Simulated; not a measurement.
# Pt2Sn2Hf2, a composed functional: a self-consistent calculation at fixed positions

Program: an electronic-structure code (development build), plane waves with its own PAW datasets. The cell is strained, with displaced atoms. It was generated, and needn't be a real material.

## Input

Lengths are in Å, energies in eV and positions fractional. Keys for the starting density, mixing and convergence are left out.

```yaml
crystal:
  lattice:
    - [-6.513913, 3.394834, 3.106229]
    - [3.299123, -0.127573, 3.318135]
    - [3.15585, 3.176921, 0.0157]
  atoms:
    - { symbol: Pt, position: [0.284337, 0.743568, 0.721577] }
    - { symbol: Pt, position: [0.762525, 0.237636, 0.269512] }
    - { symbol: Sn, position: [0.984939, 0.024569, 0.993084] }
    - { symbol: Sn, position: [0.503864, 0.495228, 0.526339] }
    - { symbol: Hf, position: [0.119025, 0.317526, 0.379768] }
    - { symbol: Hf, position: [0.616658, 0.921021, 0.848095] }
kpoints:
  mp_grid: { grid: [3, 5, 5], shift: [0.0, 0.0, 0.5] }
magnetization:
  spin_polarized: false
scf:
  occupations: { method: methfessel_paxton, width: 0.1018 }
  lower_state_search: "off"
hamiltonian:
  pseudopotentials: { kind: paw }
  xc: { exchange: rpw86, correlation: vwn5 }
basis:
  ecutwfc: 420
```

## Result

- Free energy: -69404.1963 eV per cell, -11567.3661 eV per atom (its zero depends on the PAW datasets)
- Energy extrapolated to zero smearing: -69404.1959 eV per cell
- Valence electrons: 116
- k-points at the start of the run: 38
- Spin: not polarised

Electrons near each atom are the smooth valence density's integral over a sphere (radii in Å: Pt 1.40, Sn 1.40, Hf 1.40). The spheres may overlap, only waves up to 11 Å⁻¹ are summed, and the values aren't ionic charges.

| Atom | Electrons |
|---|---|
| Pt 1 | 17.05 |
| Pt 2 | 17.05 |
| Sn 3 | 12.58 |
| Sn 4 | 12.51 |
| Hf 5 | 24.12 |
| Hf 6 | 24.28 |

Long-wave Fourier components of the smooth valence density, as the integral over the cell of the density times exp(-iG·r), in electrons:

| h k l | d, Å | Re | Im |
|---|---|---|---|
| 1 0 0 | 7.497 | -2.54 | 1.56 |
| 0 1 0 | 4.012 | 9.99 | -10.7 |
| 1 -1 0 | 3.901 | -6.72 | 45.2 |
| 0 0 1 | 3.886 | -6.84 | 4.59 |
| 1 -1 -1 | 3.881 | -1.14 | 6.67 |
| 2 0 0 | 3.748 | -1.83 | -30.4 |
| 0 1 1 | 3.703 | -10.4 | 33.3 |
| 1 0 -1 | 3.679 | -4.60 | 45.0 |
| 1 0 1 | 3.259 | 4.30 | -7.47 |
| 1 1 0 | 3.259 | 6.10 | -5.40 |
| 2 -1 -1 | 3.237 | 2.44 | -4.55 |
| 2 -1 0 | 3.088 | 10.9 | -5.33 |
| 1 1 1 | 2.948 | -7.29 | 5.58 |
| 2 0 -1 | 2.921 | 3.56 | 0.30 |

This state isn't known to be the ground state.
